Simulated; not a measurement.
# O6C2, Hartree-Fock: a self-consistent calculation at fixed positions

Program: an electronic-structure code (development build), plane waves with its own PAW datasets. The cell is a known structure type with other elements put in, at an estimated volume. It was generated, and needn't be a real material.

## Input

Lengths are in Å, energies in eV and positions fractional. Keys for the starting density, mixing and convergence are left out.

```yaml
crystal:
  lattice:
    - [1.995958, 2.743268, 0.0]
    - [1.995958, -2.743268, 0.0]
    - [0.0, 0.0, -4.975061]
  atoms:
    - { symbol: O, position: [0.1177, 0.8823, 0.032] }
    - { symbol: O, position: [0.8823, 0.1177, 0.532] }
    - { symbol: O, position: [0.5642, 0.4358, 0.7832] }
    - { symbol: O, position: [0.4358, 0.5642, 0.2832] }
    - { symbol: O, position: [0.2412, 0.7588, 0.6948] }
    - { symbol: O, position: [0.7588, 0.2412, 0.1948] }
    - { symbol: C, position: [0.3415, 0.6585, 0.928] }
    - { symbol: C, position: [0.6585, 0.3415, 0.428] }
kpoints:
  mp_grid: { grid: [4, 4, 2], shift: [0, 0, 0] }
magnetization:
  spin_polarized: false
scf:
  occupations: { method: fermi_dirac, width: 0.0471 }
hamiltonian:
  pseudopotentials: { kind: paw }
  xc: hf
basis:
  ecutwfc: 420
```

## Result

The hybrid ran on the mesh above. Its free energy and density were then corrected to a 6×6×4 mesh, by adding the change that a PBE run showed between the two meshes.

- Free energy: -3814.2230 eV per cell, -476.7779 eV per atom (its zero depends on the PAW datasets)
- Valence electrons: 44
- k-points at the start of the run: 14
- Spin: not polarised

Electrons near each atom are the smooth valence density's integral over a sphere (radii in Å: O 0.95, C 1.06). The spheres may overlap, only waves up to 11 Å⁻¹ are summed, and the values aren't ionic charges.

| Atom | Electrons |
|---|---|
| O 1 | 5.95 |
| O 2 | 5.95 |
| O 3 | 5.91 |
| O 4 | 5.91 |
| O 5 | 5.70 |
| O 6 | 5.70 |
| C 7 | 5.28 |
| C 8 | 5.28 |

Long-wave Fourier components of the smooth valence density, as its integral over the cell times exp(-iG·r), in electrons:

| h k l | d, Å | Re | Im |
|---|---|---|---|
| 1 0 0 | 3.228 | -3.42 | 0.00 |
| 0 1 0 | 3.228 | -3.42 | 0.00 |
| 1 -1 0 | 2.743 | -2.80 | 0.00 |
| 1 0 1 | 2.708 | 4.26 | -4.66 |
| 1 0 -1 | 2.708 | -4.26 | -4.66 |
| 0 1 1 | 2.708 | -4.26 | 4.66 |
| 0 1 -1 | 2.708 | 4.26 | 4.66 |
| 0 0 2 | 2.487 | -3.94 | -2.17 |
| 1 -1 1 | 2.402 | 3.43 | -6.04 |
| 1 -1 -1 | 2.402 | -3.43 | -6.04 |
| 1 1 0 | 1.996 | 19.6 | 0.00 |
| 0 1 2 | 1.970 | 8.35 | -5.08 |
| 0 1 -2 | 1.970 | 8.35 | 5.08 |
| 1 0 2 | 1.970 | 8.35 | -5.08 |

This state isn't known to be the ground state.
